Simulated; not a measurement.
# Ho3Al9, PBE: a self-consistent calculation at fixed positions

Program: an electronic-structure code (development build), plane waves with its own PAW datasets. The cell matches entry 1535345 of the Crystallography Open Database, at 1.008 times its volume per atom.

## Input

Lengths are in Å, energies in eV and positions fractional. Keys for the starting density, mixing and convergence are left out.

```yaml
crystal:
  lattice:
    - [6.148957, 0.0, 0.0]
    - [-3.074479, 5.325155, 0.0]
    - [0.0, -3.5501, 7.014675]
  atoms:
    - { symbol: Ho, position: [0.0, 0.0, 0.0] }
    - { symbol: Al, position: [0.5, 0.0, 0.0] }
    - { symbol: Al, position: [0.0, 0.5, 0.0] }
    - { symbol: Al, position: [0.5, 0.5, 0.0] }
    - { symbol: Ho, position: [0.21754, 0.43508, 0.65262] }
    - { symbol: Ho, position: [0.78246, 0.56492, 0.34738] }
    - { symbol: Al, position: [0.2964, 0.5928, 0.3309] }
    - { symbol: Al, position: [0.7381, 0.0345, 0.3309] }
    - { symbol: Al, position: [0.2964, 0.0345, 0.3309] }
    - { symbol: Al, position: [0.2619, 0.9655, 0.6691] }
    - { symbol: Al, position: [0.7036, 0.4072, 0.6691] }
    - { symbol: Al, position: [0.7036, 0.9655, 0.6691] }
kpoints:
  mp_grid: { grid: [4, 4, 3], shift: [0.0, 0.0, 0.0] }
magnetization:
  spin_polarized: false
scf:
  occupations: { method: fermi_dirac }
  lower_state_search: "off"
hamiltonian:
  pseudopotentials: { kind: paw }
  xc: pbe
basis:
  ecutwfc: 420
```

## Result

- Free energy: -38793.2474 eV per cell, -3232.7706 eV per atom (its zero depends on the PAW datasets)
- Energy extrapolated to zero smearing: -38792.2490 eV per cell
- Valence electrons: 90
- k-points at the start of the run: 17
- Spin: not polarised

Electrons near each atom are the smooth valence density's integral over a sphere (radii in Å: Ho 1.40, Al 1.40). The spheres may overlap, only waves up to 11 Å⁻¹ are summed, and the values aren't ionic charges.

| Atom | Electrons |
|---|---|
| Ho 1 | 19.09 |
| Al 2 | 2.06 |
| Al 3 | 2.06 |
| Al 4 | 2.06 |
| Ho 5 | 19.10 |
| Ho 6 | 19.10 |
| Al 7 | 2.14 |
| Al 8 | 2.14 |
| Al 9 | 2.14 |
| Al 10 | 2.14 |
| Al 11 | 2.14 |
| Al 12 | 2.14 |

Long-wave Fourier components of the smooth valence density, as its integral over the cell times exp(-iG·r), in electrons:

| h k l | d, Å | Re | Im |
|---|---|---|---|
| 0 0 1 | 7.015 | -2.68 | 0.00 |
| 1 0 0 | 5.162 | 20.8 | 0.00 |
| 1 -1 0 | 5.162 | 20.8 | 0.00 |
| 0 1 -1 | 5.162 | 20.8 | 0.00 |
| 0 1 0 | 4.751 | -12.4 | 0.00 |
| 1 0 -1 | 4.751 | -12.4 | 0.00 |
| 1 -1 1 | 4.751 | -12.4 | 0.00 |
| 0 1 -2 | 3.743 | 34.7 | 0.00 |
| 1 0 1 | 3.743 | 34.7 | 0.00 |
| 1 -1 -1 | 3.743 | 34.7 | 0.00 |
| 0 0 2 | 3.507 | 4.62 | 0.00 |
| 1 0 -2 | 3.302 | 37.6 | 0.00 |
| 1 -1 2 | 3.302 | 37.6 | 0.00 |
| 0 1 1 | 3.302 | 37.6 | 0.00 |

This state isn't known to be the ground state.
